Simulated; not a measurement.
# Lu2N2, r2SCAN: a self-consistent calculation at fixed positions

Program: an electronic-structure code (development build), plane waves with its own PAW datasets. The cell is disordered. It was generated, and needn't be a real material.

## Input

Lengths are in Å, energies in eV and positions fractional. Keys for the starting density, mixing and convergence are left out.

```yaml
crystal:
  lattice:
    - [3.748383, -1.278463, -0.977425]
    - [0.183476, 3.512501, 0.399457]
    - [0.506965, 0.38348, 4.249903]
  atoms:
    - { symbol: Lu, position: [0.373249, 0.740578, 0.436708] }
    - { symbol: Lu, position: [0.963032, 0.248996, 0.96039] }
    - { symbol: "N", position: [0.582564, 0.614355, 0.964329] }
    - { symbol: "N", position: [0.381672, 0.966823, 0.899046] }
kpoints:
  mp_grid: { grid: [5, 5, 4], shift: [0.5, 0.0, 0.5] }
magnetization:
  spin_polarized: false
scf:
  occupations: { method: fermi_dirac }
  lower_state_search: "off"
hamiltonian:
  pseudopotentials: { kind: paw }
  xc: r2scan
basis:
  ecutwfc: 500
```

## Result

- Free energy: -30258.1736 eV per cell, -7564.5434 eV per atom (its zero depends on the PAW datasets)
- Energy extrapolated to zero smearing: -30258.1624 eV per cell
- Valence electrons: 60
- k-points at the start of the run: 50
- Spin: not polarised

Electrons near each atom are the smooth valence density's integral over a sphere (radii in Å: Lu 1.40, N 1.02). The spheres may overlap, only waves up to 11 Å⁻¹ are summed, and the values aren't ionic charges.

| Atom | Electrons |
|---|---|
| Lu 1 | 23.13 |
| Lu 2 | 23.18 |
| N 3 | 4.95 |
| N 4 | 5.01 |

Long-wave Fourier components of the smooth valence density, as the integral over the cell of the density times exp(-iG·r), in electrons:

| h k l | d, Å | Re | Im |
|---|---|---|---|
| 0 0 1 | 4.182 | 8.26 | 0.51 |
| 1 0 0 | 3.883 | -0.97 | -10.2 |
| 0 1 0 | 3.338 | -0.07 | 3.04 |
| 1 0 -1 | 3.004 | 27.1 | 8.36 |
| 1 -1 0 | 2.950 | -14.7 | 28.0 |
| 0 1 1 | 2.857 | 10.8 | -27.2 |
| 1 -1 -1 | 2.722 | 5.73 | 1.03 |
| 1 0 1 | 2.709 | 16.6 | 20.3 |
| 0 1 -1 | 2.416 | -7.66 | -27.4 |
| 1 1 0 | 2.251 | 13.4 | -27.3 |
| 1 -1 1 | 2.187 | 7.56 | 4.93 |
| 0 0 2 | 2.091 | 23.4 | 18.7 |
| 1 1 1 | 2.029 | -5.16 | -11.0 |
| 2 0 0 | 1.941 | 11.7 | 18.0 |

This state isn't known to be the ground state.
